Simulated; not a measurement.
# Mn2P2Rb2, B3LYP: a self-consistent calculation at fixed positions

Program: an electronic-structure code (development build), plane waves with its own PAW datasets. The cell is strained, with displaced atoms. It was generated, and needn't be a real material.

## Input

Lengths are in Å, energies in eV and positions fractional. Keys for the starting density, mixing and convergence are left out.

```yaml
crystal:
  lattice:
    - [4.194921, 0.033143, 0.030021]
    - [0.033143, 4.253115, -0.061714]
    - [0.055981, -0.11508, 8.128645]
  atoms:
    - { symbol: Mn, position: [0.992232, 0.979599, 0.993385], spin: 4.5 }
    - { symbol: Mn, position: [0.479799, 0.504769, 0.999249], spin: -4.5 }
    - { symbol: P, position: [0.994071, 0.482899, 0.180991] }
    - { symbol: P, position: [0.513507, 0.986556, 0.820145] }
    - { symbol: Rb, position: [0.992718, 0.497469, 0.639295] }
    - { symbol: Rb, position: [0.494222, 0.987685, 0.356664] }
kpoints:
  mp_grid: { grid: [4, 4, 3], shift: [0, 0, 0] }
magnetization:
  spin_polarized: true
scf:
  occupations: { method: fermi_dirac }
hamiltonian:
  pseudopotentials: { kind: paw }
  xc: b3lyp
basis:
  ecutwfc: 420
```

## Result

- Free energy: -15890.6235 eV per cell, -2648.4373 eV per atom (its zero depends on the PAW datasets)
- Energy extrapolated to zero smearing: -15890.6235 eV per cell
- Valence electrons: 58
- k-points at the start of the run: 26
- Spin: collinear
- Total spin moment of the cell: about 0.0 μB

Electrons near each atom are the smooth valence density's integral over a sphere (radii in Å: Mn 1.40, P 1.39, Rb 1.40). The spheres may overlap, only waves up to 11 Å⁻¹ are summed, and the values aren't ionic charges. The spin moments are the program's own, from other spheres that don't overlap.

| Atom | Electrons | Spin moment, μB |
|---|---|---|
| Mn 1 | 14.12 | 4.08 |
| Mn 2 | 14.11 | -4.11 |
| P 3 | 4.60 | 0.00 |
| P 4 | 4.64 | 0.00 |
| Rb 5 | 7.51 | 0.00 |
| Rb 6 | 7.51 | 0.00 |

Long-wave Fourier components of the smooth valence density, as the integral over the cell of the density times exp(-iG·r), in electrons:

| h k l | d, Å | Re | Im |
|---|---|---|---|
| 0 0 1 | 8.126 | 22.1 | 0.50 |
| 0 1 0 | 4.251 | -0.10 | 2.23 |
| 1 0 0 | 4.194 | 0.09 | -0.51 |
| 0 0 2 | 4.063 | 17.5 | 1.08 |
| 0 1 -1 | 3.812 | 0.21 | 4.31 |
| 1 0 1 | 3.749 | -0.52 | 2.73 |
| 0 1 1 | 3.723 | -0.13 | -1.07 |
| 1 0 -1 | 3.705 | 0.43 | -4.32 |
| 1 1 0 | 3.010 | 8.35 | 1.83 |
| 0 1 -2 | 2.981 | 0.46 | -10.0 |
| 1 -1 0 | 2.962 | 8.51 | 1.29 |
| 1 0 2 | 2.939 | 0.44 | -10.8 |
| 1 0 -2 | 2.897 | 0.00 | 8.69 |
| 0 1 2 | 2.896 | -1.02 | 12.7 |

This state isn't known to be the ground state.
